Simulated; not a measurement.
# Sm12Ge20, a composed functional: a self-consistent calculation at fixed positions

Program: an electronic-structure code (development build), plane waves with its own PAW datasets. The cell is a slab in vacuum. It was generated, and needn't be a real material.

## Input

Lengths are in Å, energies in eV and positions fractional. Keys for the starting density, mixing and convergence are left out.

```yaml
crystal:
  lattice:
    - [7.590559, 0.0, 0.0]
    - [1.356622, 9.402412, 0.0]
    - [0.0, 0.0, 26.41763529]
  atoms:
    - { symbol: Sm, position: [0.000633, 0.988694, 0.34113867] }
    - { symbol: Sm, position: [0.660721, 0.851374, 0.52970994] }
    - { symbol: Sm, position: [0.438208, 0.405261, 0.3874609] }
    - { symbol: Sm, position: [0.103367, 0.282594, 0.59245908] }
    - { symbol: Sm, position: [0.309632, 0.038674, 0.44676652] }
    - { symbol: Sm, position: [0.009309, 0.905757, 0.64562295] }
    - { symbol: Sm, position: [0.489398, 0.81225, 0.32323553] }
    - { symbol: Sm, position: [0.176547, 0.671546, 0.51973575] }
    - { symbol: Sm, position: [0.864867, 0.595984, 0.40569243] }
    - { symbol: Sm, position: [0.629083, 0.409655, 0.59613792] }
    - { symbol: Sm, position: [0.780423, 0.18717, 0.47919888] }
    - { symbol: Sm, position: [0.506508, 0.025797, 0.67395502] }
    - { symbol: Ge, position: [0.703164, 0.868072, 0.41893989] }
    - { symbol: Ge, position: [0.424672, 0.737711, 0.61757765] }
    - { symbol: Ge, position: [0.170998, 0.334819, 0.4785754] }
    - { symbol: Ge, position: [0.870715, 0.19095, 0.67364328] }
    - { symbol: Ge, position: [0.251335, 0.134965, 0.32175476] }
    - { symbol: Ge, position: [0.010064, 0.98634, 0.51697322] }
    - { symbol: Ge, position: [0.130029, 0.743148, 0.41677435] }
    - { symbol: Ge, position: [0.845107, 0.608565, 0.60614539] }
    - { symbol: Ge, position: [0.516568, 0.475756, 0.49928345] }
    - { symbol: Ge, position: [0.263456, 0.35035, 0.67824524] }
    - { symbol: Ge, position: [0.777647, 0.318104, 0.33876808] }
    - { symbol: Ge, position: [0.497159, 0.184309, 0.55224379] }
    - { symbol: Ge, position: [0.54675, 0.123969, 0.38263876] }
    - { symbol: Ge, position: [0.314523, 0.959615, 0.55683969] }
    - { symbol: Ge, position: [0.500018, 0.745404, 0.43647908] }
    - { symbol: Ge, position: [0.193331, 0.553418, 0.62842123] }
    - { symbol: Ge, position: [0.175709, 0.666525, 0.32527168] }
    - { symbol: Ge, position: [0.869751, 0.4795, 0.49926605] }
    - { symbol: Ge, position: [0.073025, 0.254973, 0.38944333] }
    - { symbol: Ge, position: [0.764032, 0.087509, 0.57581122] }
kpoints:
  mp_grid: { grid: [3, 2, 1], shift: [0.5, 0.5, 0.0] }
magnetization:
  spin_polarized: false
scf:
  occupations: { method: fermi_dirac, width: 0.0124 }
  lower_state_search: "off"
hamiltonian:
  pseudopotentials: { kind: paw }
  xc: { exchange: pbe, correlation: vwn5 }
efield:
  axis: 3
  dipole_correction: true
  amplitude: -0.141
basis:
  ecutwfc: 420
```

## Result

- Free energy: -186369.6847 eV per cell, -5824.0526 eV per atom (its zero depends on the PAW datasets)
- Energy extrapolated to zero smearing: -186369.6650 eV per cell
- Valence electrons: 472
- k-points at the start of the run: 3
- Spin: not polarised

Electrons near each atom are the smooth valence density's integral over a sphere (radii in Å: Sm 1.40, Ge 1.40). The spheres may overlap, only waves up to 11 Å⁻¹ are summed, and the values aren't ionic charges.

| Atom | Electrons |
|---|---|
| Sm 1 | 13.81 |
| Sm 2 | 13.85 |
| Sm 3 | 13.75 |
| Sm 4 | 13.79 |
| Sm 5 | 13.85 |
| Sm 6 | 13.69 |
| Sm 7 | 13.72 |
| Sm 8 | 13.76 |
| Sm 9 | 13.91 |
| Sm 10 | 13.86 |
| Sm 11 | 13.90 |
| Sm 12 | 13.65 |
| Ge 13 | 13.39 |
| Ge 14 | 12.85 |
| Ge 15 | 12.94 |
| Ge 16 | 12.79 |
| Ge 17 | 12.99 |
| Ge 18 | 13.18 |
| Ge 19 | 13.06 |
| Ge 20 | 12.87 |
| Ge 21 | 12.94 |
| Ge 22 | 12.90 |
| Ge 23 | 12.78 |
| Ge 24 | 13.25 |
| Ge 25 | 13.05 |
| Ge 26 | 13.11 |
| Ge 27 | 13.33 |
| Ge 28 | 13.05 |
| Ge 29 | 12.86 |
| Ge 30 | 13.09 |
| Ge 31 | 13.13 |
| Ge 32 | 13.46 |

Long-wave Fourier components of the smooth valence density, as its integral over the cell times exp(-iG·r), in electrons:

| h k l | d, Å | Re | Im |
|---|---|---|---|
| 0 0 1 | 26.418 | -361 | -10.6 |
| 0 0 2 | 13.209 | 123 | 8.37 |
| 0 1 0 | 9.402 | 25.2 | -18.4 |
| 0 1 1 | 8.858 | 0.62 | 3.50 |
| 0 1 -1 | 8.858 | -27.5 | 15.6 |
| 0 0 3 | 8.806 | 57.0 | 4.88 |
| 0 1 2 | 7.660 | -18.0 | 13.2 |
| 0 1 -2 | 7.660 | 3.14 | -0.02 |
| 1 0 0 | 7.513 | -0.01 | -16.8 |
| 1 0 1 | 7.226 | -5.73 | 6.49 |
| 1 0 -1 | 7.226 | 9.28 | 1.77 |
| 0 0 4 | 6.604 | -81.5 | -15.2 |
| 1 0 2 | 6.530 | 0.54 | 14.9 |
| 1 0 -2 | 6.530 | -12.3 | 21.9 |

This state isn't known to be the ground state.
